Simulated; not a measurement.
# TbSe, PBE: a self-consistent calculation at fixed positions

Program: an electronic-structure code (development build), plane waves with its own PAW datasets. The cell is a known structure type with other elements put in, then strained and with its atoms displaced. It was generated, and needn't be a real material.

## Input

Lengths are in Å, energies in eV and positions fractional. Keys for the starting density, mixing and convergence are left out.

```yaml
crystal:
  lattice:
    - [-0.056646, 2.969609, 2.909032]
    - [2.96217, -0.033716, 2.886103]
    - [2.99438, 2.97889, -0.065926]
  atoms:
    - { symbol: Tb, position: [0.98465, 0.977765, 0.020029] }
    - { symbol: Se, position: [0.494974, 0.501044, 0.527] }
kpoints:
  mp_grid: { grid: [5, 5, 5], shift: [0.5, 0.5, 0.5] }
magnetization:
  spin_polarized: false
scf:
  occupations: { method: fermi_dirac }
  lower_state_search: "off"
hamiltonian:
  pseudopotentials: { kind: paw }
  xc: pbe
basis:
  ecutwfc: 420
```

## Result

- Free energy: -15411.8152 eV per cell, -7705.9076 eV per atom (its zero depends on the PAW datasets)
- Energy extrapolated to zero smearing: -15411.3956 eV per cell
- Valence electrons: 35
- k-points at the start of the run: 63
- Spin: not polarised

Electrons near each atom are the smooth valence density's integral over a sphere (radii in Å: Tb 1.40, Se 1.40). The spheres may overlap, only waves up to 11 Å⁻¹ are summed, and the values aren't ionic charges.

| Atom | Electrons |
|---|---|
| Tb 1 | 16.87 |
| Se 2 | 15.18 |

Long-wave Fourier components of the smooth valence density, as its integral over the cell times exp(-iG·r), in electrons:

| h k l | d, Å | Re | Im |
|---|---|---|---|
| 0 0 1 | 3.478 | 1.04 | 0.40 |
| 1 0 0 | 3.462 | 0.92 | 0.87 |
| 0 1 0 | 3.427 | 0.83 | 1.87 |
| 1 1 1 | 3.375 | 0.99 | 3.10 |
| 0 1 1 | 3.006 | 22.5 | -1.76 |
| 1 0 1 | 2.991 | 22.5 | -1.85 |
| 1 1 0 | 2.929 | 21.9 | 2.95 |
| 1 0 -1 | 2.130 | 16.3 | 3.50 |
| 1 -1 0 | 2.129 | 16.7 | -0.05 |
| 1 1 2 | 2.111 | 16.1 | -2.66 |
| 0 1 -1 | 2.108 | 16.1 | 3.51 |
| 2 1 1 | 2.078 | 16.0 | 0.77 |
| 1 2 1 | 2.067 | 15.8 | 0.80 |
| 1 -1 -1 | 1.824 | -0.05 | -0.87 |

This state isn't known to be the ground state.
